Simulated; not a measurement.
# Cr2, PBE: a self-consistent calculation at fixed positions

Program: an electronic-structure code (development build), plane waves with its own PAW datasets. The system is an isolated atom, molecule or cluster in a periodic box.

## Input

Lengths are in Å, energies in eV and positions fractional. Keys for the starting density, mixing and convergence are left out.

```yaml
crystal:
  lattice:
    - [7.361238, 0.0, 0.0]
    - [0.0, 12.41337, 0.0]
    - [0.0, 0.0, 9.014295]
  atoms:
    - { symbol: Cr, position: [0.227531, 0.550559, 0.87826] }
    - { symbol: Cr, position: [0.043966, 0.768864, 0.121191] }
kpoints:
  mp_grid: { grid: [1, 1, 1], shift: [0.0, 0.0, 0.0] }
magnetization:
  spin_polarized: false
scf:
  occupations: { method: fermi_dirac }
  lower_state_search: "off"
hamiltonian:
  pseudopotentials: { kind: paw }
  xc: pbe
basis:
  ecutwfc: 420
```

## Result

- Free energy: -6739.7112 eV per cell, -3369.8556 eV per atom (its zero depends on the PAW datasets)
- Energy extrapolated to zero smearing: -6739.0456 eV per cell
- Valence electrons: 28
- k-points at the start of the run: 1
- Spin: not polarised

Electrons near each atom are the smooth valence density's integral over a sphere (radii in Å: Cr 1.40). The spheres may overlap, only waves up to 11 Å⁻¹ are summed, and the values aren't ionic charges.

| Atom | Electrons |
|---|---|
| Cr 1 | 12.58 |
| Cr 2 | 12.58 |

Long-wave Fourier components of the smooth valence density, as its integral over the cell times exp(-iG·r), in electrons:

| h k l | d, Å | Re | Im |
|---|---|---|---|
| 0 1 0 | 12.413 | -11.3 | 17.8 |
| 0 0 1 | 9.014 | 19.1 | 0.03 |
| 1 0 0 | 7.361 | 14.1 | -16.2 |
| 0 1 1 | 7.294 | -1.80 | 2.82 |
| 0 1 -1 | 7.294 | -13.7 | 21.5 |
| 1 1 0 | 6.332 | 6.96 | 23.7 |
| 1 -1 0 | 6.332 | -7.65 | -1.16 |
| 0 2 0 | 6.207 | -2.16 | -4.63 |
| 1 0 1 | 5.702 | 15.7 | -17.9 |
| 1 0 -1 | 5.702 | 3.78 | -4.34 |
| 1 1 1 | 5.181 | 4.29 | 14.7 |
| 1 1 -1 | 5.181 | 5.34 | 18.1 |
| 1 -1 1 | 5.181 | -20.6 | -3.16 |
| 1 -1 -1 | 5.181 | 10.1 | 1.51 |

This state isn't known to be the ground state.
